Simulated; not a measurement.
# Os2O4, r2SCAN: a self-consistent calculation at fixed positions

Program: an electronic-structure code (development build), plane waves with its own PAW datasets. The cell is a known structure type with other elements put in, at an estimated volume. It was generated, and needn't be a real material.

## Input

Lengths are in Å, energies in eV and positions fractional. Keys for the starting density, mixing and convergence are left out.

```yaml
crystal:
  lattice:
    - [4.71040634, 0.0, 0.0]
    - [0.0, 4.71040634, 0.0]
    - [0.0, 0.0, 3.0963935]
  atoms:
    - { symbol: Os, position: [0.0, 0.0, 0.0], spin: 4.0 }
    - { symbol: Os, position: [0.5, 0.5, 0.5], spin: -4.0 }
    - { symbol: O, position: [0.304, 0.304, 0.0] }
    - { symbol: O, position: [0.696, 0.696, 0.0] }
    - { symbol: O, position: [0.804, 0.196, 0.5] }
    - { symbol: O, position: [0.196, 0.804, 0.5] }
kpoints:
  mp_grid: { grid: [4, 4, 6], shift: [0.5, 0.5, 0.5] }
magnetization:
  spin_polarized: true
scf:
  occupations: { method: fermi_dirac, width: 0.0414 }
hamiltonian:
  pseudopotentials: { kind: paw }
  xc: r2scan
basis:
  ecutwfc: 500
```

## Result

- Free energy: -25065.0746 eV per cell, -4177.5124 eV per atom (its zero depends on the PAW datasets)
- Energy extrapolated to zero smearing: -25065.0610 eV per cell
- Valence electrons: 56
- k-points at the start of the run: 18
- Spin: collinear
- Total spin moment of the cell: about 0.0 μB

Electrons near each atom are the smooth valence density's integral over a sphere (radii in Å: Os 1.40, O 0.95). The spheres may overlap, only waves up to 11 Å⁻¹ are summed, and the values aren't ionic charges. The spin moments are the program's own, from other spheres that don't overlap.

| Atom | Electrons | Spin moment, μB |
|---|---|---|
| Os 1 | 15.11 | 0.79 |
| Os 2 | 15.11 | -0.79 |
| O 3 | 5.76 | -0.05 |
| O 4 | 5.76 | -0.05 |
| O 5 | 5.76 | 0.05 |
| O 6 | 5.76 | 0.05 |

Long-wave Fourier components of the smooth valence density, as its integral over the cell times exp(-iG·r), in electrons:

| h k l | d, Å | Re | Im |
|---|---|---|---|
| 1 1 0 | 3.331 | 21.6 | 0.00 |
| 1 -1 0 | 3.331 | 21.6 | 0.00 |
| 0 1 1 | 2.587 | 9.91 | 0.00 |
| 0 1 -1 | 2.587 | 9.91 | 0.00 |
| 1 0 1 | 2.587 | 9.91 | 0.00 |
| 1 0 -1 | 2.587 | 9.91 | 0.00 |
| 0 2 0 | 2.355 | 2.18 | 0.00 |
| 2 0 0 | 2.355 | 2.18 | 0.00 |
| 1 1 1 | 2.268 | -12.4 | 0.00 |
| 1 1 -1 | 2.268 | -12.4 | 0.00 |
| 1 -1 1 | 2.268 | 12.4 | 0.00 |
| 1 -1 -1 | 2.268 | 12.4 | 0.00 |
| 1 2 0 | 2.107 | 7.71 | 0.00 |
| 1 -2 0 | 2.107 | -7.71 | 0.00 |

This state isn't known to be the ground state.
